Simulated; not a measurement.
# SLa, a composed functional: a self-consistent calculation at fixed positions

Program: an electronic-structure code (development build), plane waves with its own PAW datasets. The cell is a known structure type with other elements put in, then strained and with its atoms displaced. It was generated, and needn't be a real material.

## Input

Lengths are in Å, energies in eV and positions fractional. Keys for the starting density, mixing and convergence are left out.

```yaml
crystal:
  lattice:
    - [-0.092594, 3.271926, 3.081569]
    - [3.063071, -0.058698, 3.047674]
    - [3.031729, 3.206688, -0.027356]
  atoms:
    - { symbol: S, position: [0.040556, 0.956157, 0.005321] }
    - { symbol: La, position: [0.458727, 0.557934, 0.417996] }
kpoints:
  mp_grid: { grid: [3, 3, 3], shift: [0, 0, 0] }
magnetization:
  spin_polarized: false
scf:
  occupations: { method: fermi_dirac }
hamiltonian:
  pseudopotentials: { kind: paw }
  xc:
    exchange: pbe
    correlation: pbe
    exx: [{ coeff: 0.169, omega: 0.66 }, { coeff: 0.056 }]
basis:
  ecutwfc: 420
```

## Result

The hybrid ran on the mesh above. Its free energy and density were then corrected to a 5×5×5 mesh, by adding the change that a PBE run showed between the two meshes.

- Free energy: -7158.8421 eV per cell, -3579.4211 eV per atom (its zero depends on the PAW datasets)
- Valence electrons: 17
- k-points at the start of the run: 14
- Spin: not polarised

Electrons near each atom are the smooth valence density's integral over a sphere (radii in Å: S 1.32, La 1.40). The spheres may overlap, only waves up to 11 Å⁻¹ are summed, and the values aren't ionic charges.

| Atom | Electrons |
|---|---|
| S 1 | 5.34 |
| La 2 | 8.14 |

Long-wave Fourier components of the smooth valence density, as its integral over the cell times exp(-iG·r), in electrons:

| h k l | d, Å | Re | Im |
|---|---|---|---|
| 1 0 0 | 3.703 | -1.71 | -2.33 |
| 0 1 0 | 3.648 | -1.53 | 2.89 |
| 0 0 1 | 3.605 | -1.03 | -2.72 |
| 1 1 1 | 3.561 | -1.24 | -2.11 |
| 1 0 1 | 3.267 | 6.17 | 2.30 |
| 0 1 1 | 3.091 | 6.82 | 1.29 |
| 1 1 0 | 3.078 | 6.86 | -0.37 |
| 1 -1 0 | 2.290 | 2.95 | 0.60 |
| 2 1 1 | 2.242 | 2.81 | 0.95 |
| 0 1 -1 | 2.239 | 2.49 | -1.21 |
| 1 0 -1 | 2.203 | 3.10 | -0.77 |
| 1 1 2 | 2.203 | 2.34 | 1.51 |
| 1 2 1 | 2.160 | 2.95 | 0.38 |
| 2 0 1 | 1.975 | -0.19 | -1.52 |

This state isn't known to be the ground state.
